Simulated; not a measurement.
# S2Rh2Cu2, r2SCAN +U: a self-consistent calculation at fixed positions

Program: an electronic-structure code (development build), plane waves with its own PAW datasets. The cell is a known structure type with other elements put in, at an estimated volume. It was generated, and needn't be a real material.

## Input

Lengths are in Å, energies in eV and positions fractional. Keys for the starting density, mixing and convergence are left out.

```yaml
crystal:
  lattice:
    - [1.97015227, 3.23182571, 0.0]
    - [1.97015227, -3.23182571, 0.0]
    - [0.0, 0.0, -7.75444122]
  atoms:
    - { symbol: S, position: [0.8, 0.2, 0.75] }
    - { symbol: S, position: [0.2, 0.8, 0.25] }
    - { symbol: Rh, position: [0.0, 0.0, 0.0], spin: 1.0 }
    - { symbol: Rh, position: [0.0, 0.0, 0.5], spin: -1.0 }
    - { symbol: Cu, position: [0.46, 0.54, 0.75], spin: 1.0 }
    - { symbol: Cu, position: [0.54, 0.46, 0.25], spin: -1.0 }
kpoints:
  mp_grid: { grid: [5, 5, 3], shift: [0.0, 0.0, 0.0] }
magnetization:
  spin_polarized: true
scf:
  occupations: { method: fermi_dirac }
hamiltonian:
  pseudopotentials: { kind: paw }
  xc: r2scan
  hubbard:
    projectors: all-electron-ortho-atomic
    sites:
      - { species: Cu, l: d, u_eff: 1.86 }
      - { species: Rh, l: d, u_eff: 3.31 }
basis:
  ecutwfc: 500
```

## Result

- Free energy: -27900.5034 eV per cell, -4650.0839 eV per atom (its zero depends on the PAW datasets)
- Energy extrapolated to zero smearing: -27900.4829 eV per cell
- Valence electrons: 84
- k-points at the start of the run: 24
- Spin: collinear
- Total spin moment of the cell: about 0.0 μB

Electrons near each atom are the smooth valence density's integral over a sphere (radii in Å: S 1.32, Rh 1.40, Cu 1.40). The spheres may overlap, only waves up to 11 Å⁻¹ are summed, and the values aren't ionic charges. The spin moments are the program's own, from other spheres that don't overlap.

| Atom | Electrons | Spin moment, μB |
|---|---|---|
| S 1 | 5.75 | 0.00 |
| S 2 | 5.75 | 0.00 |
| Rh 3 | 16.08 | 1.26 |
| Rh 4 | 16.08 | -1.26 |
| Cu 5 | 18.96 | 0.00 |
| Cu 6 | 18.96 | 0.00 |

Long-wave Fourier components of the smooth valence density, as its integral over the cell times exp(-iG·r), in electrons:

| h k l | d, Å | Re | Im |
|---|---|---|---|
| 0 0 2 | 3.877 | -14.0 | 0.00 |
| 0 1 0 | 3.364 | -4.35 | 0.00 |
| 1 0 0 | 3.364 | -4.35 | 0.00 |
| 1 -1 0 | 3.232 | 44.3 | 0.00 |
| 0 1 1 | 3.087 | -2.11 | 0.00 |
| 0 1 -1 | 3.087 | 2.11 | 0.00 |
| 1 0 1 | 3.087 | 2.11 | 0.00 |
| 1 0 -1 | 3.087 | -2.11 | 0.00 |
| 1 -1 1 | 2.983 | -17.1 | 0.00 |
| 1 -1 -1 | 2.983 | 17.1 | 0.00 |
| 0 1 2 | 2.541 | 43.2 | 0.00 |
| 0 1 -2 | 2.541 | 43.2 | 0.00 |
| 1 0 2 | 2.541 | 43.2 | 0.00 |
| 1 0 -2 | 2.541 | 43.2 | 0.00 |

This state isn't known to be the ground state.
